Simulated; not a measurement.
# Li2K2Se2, a composed functional: a self-consistent calculation at fixed positions

Program: an electronic-structure code (development build), plane waves with its own PAW datasets. The cell is disordered. It was generated, and needn't be a real material.

## Input

Lengths are in Å, energies in eV and positions fractional. Keys for the starting density, mixing and convergence are left out.

```yaml
crystal:
  lattice:
    - [5.68828, -0.049692, 0.743624]
    - [0.322721, 5.410265, -1.260436]
    - [-0.568724, 0.235348, 5.118649]
  atoms:
    - { symbol: Li, position: [0.498163, 0.112627, 0.676319] }
    - { symbol: Li, position: [0.787954, 0.49653, 0.513514] }
    - { symbol: K, position: [0.533738, 0.682817, 0.04548] }
    - { symbol: K, position: [0.027429, 0.07353, 0.069539] }
    - { symbol: Se, position: [0.521959, 0.212877, 0.204575] }
    - { symbol: Se, position: [0.236959, 0.463447, 0.535887] }
kpoints:
  mp_grid: { grid: [3, 4, 4], shift: [0.0, 0.5, 0.5] }
magnetization:
  spin_polarized: false
scf:
  occupations: { method: fermi_dirac }
  lower_state_search: "off"
hamiltonian:
  pseudopotentials: { kind: paw }
  xc: { exchange: { pbe: 0.67, rpw86: 0.33 }, correlation: pbe }
basis:
  ecutwfc: 420
```

## Result

- Free energy: -14461.0972 eV per cell, -2410.1829 eV per atom (its zero depends on the PAW datasets)
- Energy extrapolated to zero smearing: -14461.0846 eV per cell
- Valence electrons: 56
- k-points at the start of the run: 24
- Spin: not polarised

Electrons near each atom are the smooth valence density's integral over a sphere (radii in Å: Li 1.40, K 1.40, Se 1.40). The spheres may overlap, only waves up to 11 Å⁻¹ are summed, and the values aren't ionic charges.

| Atom | Electrons |
|---|---|
| Li 1 | 2.61 |
| Li 2 | 2.60 |
| K 3 | 7.93 |
| K 4 | 7.88 |
| Se 5 | 15.18 |
| Se 6 | 15.00 |

Long-wave Fourier components of the smooth valence density, as the integral over the cell of the density times exp(-iG·r), in electrons:

| h k l | d, Å | Re | Im |
|---|---|---|---|
| 1 0 0 | 5.734 | -14.8 | -9.70 |
| 0 1 0 | 5.465 | -7.61 | -15.3 |
| 0 0 1 | 5.063 | 0.15 | -12.8 |
| 0 1 -1 | 4.119 | 27.0 | 9.08 |
| 1 1 0 | 4.004 | -0.88 | 14.6 |
| 1 -1 0 | 3.910 | 4.49 | 4.15 |
| 1 0 1 | 3.840 | -0.18 | 20.6 |
| 1 0 -1 | 3.753 | -8.67 | 1.40 |
| 0 1 1 | 3.409 | 6.60 | -3.03 |
| 1 -1 1 | 3.347 | -3.57 | -6.15 |
| 1 1 -1 | 3.344 | 4.62 | -11.0 |
| 1 1 1 | 2.970 | 13.0 | -16.2 |
| 1 -1 -1 | 2.892 | 14.5 | -5.95 |
| 2 0 0 | 2.867 | 9.05 | -7.48 |

This state isn't known to be the ground state.
